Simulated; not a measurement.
# Cu2Yb2As4, PBE: a self-consistent calculation at fixed positions

Program: an electronic-structure code (development build), plane waves with its own PAW datasets. The cell is a slab in vacuum. It was generated, and needn't be a real material.

## Input

Lengths are in Å, energies in eV and positions fractional. Keys for the starting density, mixing and convergence are left out.

```yaml
crystal:
  lattice:
    - [5.441889, 0.0, 0.0]
    - [0.06569, -9.871149, 0.0]
    - [0.0, 0.0, 18.70856167]
  atoms:
    - { symbol: Cu, position: [0.882448, 0.491969, 0.54413308] }
    - { symbol: Cu, position: [0.326107, 0.509083, 0.54196404] }
    - { symbol: Yb, position: [0.161069, 0.748679, 0.47360455] }
    - { symbol: Yb, position: [0.638521, 0.248329, 0.48079281] }
    - { symbol: As, position: [0.881914, 0.989384, 0.54566256] }
    - { symbol: As, position: [0.375137, 0.012639, 0.53841942] }
    - { symbol: As, position: [0.638705, 0.645549, 0.45433744] }
    - { symbol: As, position: [0.133509, 0.322224, 0.45679912] }
kpoints:
  mp_grid: { grid: [4, 2, 1], shift: [0.5, 0.0, 0.0] }
magnetization:
  spin_polarized: false
scf:
  occupations: { method: fermi_dirac, width: 0.0306 }
hamiltonian:
  pseudopotentials: { kind: paw }
  xc: pbe
efield:
  axis: 3
  dipole_correction: true
basis:
  ecutwfc: 420
```

## Result

- Free energy: -60262.1979 eV per cell, -7532.7747 eV per atom (its zero depends on the PAW datasets)
- Energy extrapolated to zero smearing: -60262.1807 eV per cell
- Valence electrons: 146
- k-points at the start of the run: 4
- Spin: not polarised

Electrons near each atom are the smooth valence density's integral over a sphere (radii in Å: Cu 1.40, Yb 1.40, As 1.40). The spheres may overlap, only waves up to 11 Å⁻¹ are summed, and the values aren't ionic charges.

| Atom | Electrons |
|---|---|
| Cu 1 | 18.27 |
| Cu 2 | 18.28 |
| Yb 3 | 21.97 |
| Yb 4 | 21.99 |
| As 5 | 13.75 |
| As 6 | 13.79 |
| As 7 | 13.88 |
| As 8 | 13.88 |

Long-wave Fourier components of the smooth valence density, as its integral over the cell times exp(-iG·r), in electrons:

| h k l | d, Å | Re | Im |
|---|---|---|---|
| 0 0 1 | 18.709 | -140 | 2.95 |
| 0 1 0 | 9.871 | -23.2 | -1.59 |
| 0 0 2 | 9.354 | 124 | -5.38 |
| 0 1 1 | 8.730 | 22.9 | 3.63 |
| 0 1 -1 | 8.730 | 21.4 | -0.21 |
| 0 1 2 | 6.790 | -20.5 | -5.29 |
| 0 1 -2 | 6.790 | -17.8 | 1.20 |
| 0 0 3 | 6.236 | -100 | 6.87 |
| 1 0 0 | 5.442 | 3.17 | -5.56 |
| 0 1 3 | 5.272 | 16.4 | 6.20 |
| 0 1 -3 | 5.272 | 12.8 | -1.10 |
| 1 0 1 | 5.225 | -2.99 | 7.24 |
| 1 0 -1 | 5.225 | -2.57 | 3.66 |
| 0 2 0 | 4.936 | 7.58 | -3.63 |

This state isn't known to be the ground state.
